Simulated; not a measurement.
# Rb2Br6Mn2, PBE: a self-consistent calculation at fixed positions

Program: an electronic-structure code (development build), plane waves with its own PAW datasets. The cell matches entry 1532234 of the Crystallography Open Database, at 1.004 times its volume per atom.

## Input

Lengths are in Å, energies in eV and positions fractional. Keys for the starting density, mixing and convergence are left out.

```yaml
crystal:
  lattice:
    - [3.736225, 6.47133, 0.0]
    - [-3.736225, 6.47133, 0.0]
    - [0.0, 0.0, 6.552163]
  atoms:
    - { symbol: Rb, position: [0.3333, 0.3334, 0.75] }
    - { symbol: Rb, position: [0.6666, 0.6667, 0.25] }
    - { symbol: Br, position: [0.16, 0.16, 0.25] }
    - { symbol: Br, position: [0.84, 0.32, 0.75] }
    - { symbol: Br, position: [0.68, 0.16, 0.25] }
    - { symbol: Br, position: [0.84, 0.84, 0.75] }
    - { symbol: Br, position: [0.16, 0.68, 0.25] }
    - { symbol: Br, position: [0.32, 0.84, 0.75] }
    - { symbol: Mn, position: [0.0, 0.0, 0.0] }
    - { symbol: Mn, position: [0.0, 0.0, 0.5] }
kpoints:
  mp_grid: { grid: [3, 3, 3], shift: [0.0, 0.0, 0.0] }
magnetization:
  spin_polarized: false
scf:
  occupations: { method: fermi_dirac }
  lower_state_search: "off"
hamiltonian:
  pseudopotentials: { kind: paw }
  xc: pbe
basis:
  ecutwfc: 420
```

## Result

- Free energy: -31038.9004 eV per cell, -3103.8900 eV per atom (its zero depends on the PAW datasets)
- Energy extrapolated to zero smearing: -31038.7013 eV per cell
- Valence electrons: 90
- k-points at the start of the run: 8
- Spin: not polarised

Electrons near each atom are the smooth valence density's integral over a sphere (radii in Å: Rb 1.40, Br 1.40, Mn 1.40). The spheres may overlap, only waves up to 11 Å⁻¹ are summed, and the values aren't ionic charges.

| Atom | Electrons |
|---|---|
| Rb 1 | 7.42 |
| Rb 2 | 7.42 |
| Br 3 | 6.07 |
| Br 4 | 6.07 |
| Br 5 | 6.07 |
| Br 6 | 6.07 |
| Br 7 | 6.07 |
| Br 8 | 6.07 |
| Mn 9 | 14.12 |
| Mn 10 | 14.12 |

Long-wave Fourier components of the smooth valence density, as its integral over the cell times exp(-iG·r), in electrons:

| h k l | d, Å | Re | Im |
|---|---|---|---|
| 0 1 0 | 6.471 | 27.6 | 0.00 |
| 1 0 0 | 6.471 | 27.6 | 0.00 |
| 1 1 0 | 6.471 | 27.6 | 0.00 |
| 0 1 1 | 4.604 | 3.03 | 0.00 |
| 0 1 -1 | 4.604 | -3.03 | 0.00 |
| 1 0 1 | 4.604 | 3.03 | 0.00 |
| 1 0 -1 | 4.604 | -3.03 | 0.00 |
| 1 1 1 | 4.604 | -3.03 | 0.00 |
| 1 1 -1 | 4.604 | 3.03 | 0.00 |
| 1 -1 0 | 3.736 | 25.7 | 0.01 |
| 1 2 0 | 3.736 | 25.7 | 0.00 |
| 2 1 0 | 3.736 | 25.7 | 0.00 |
| 0 0 2 | 3.276 | -7.56 | 0.00 |
| 0 2 0 | 3.236 | 7.40 | 0.00 |

This state isn't known to be the ground state.
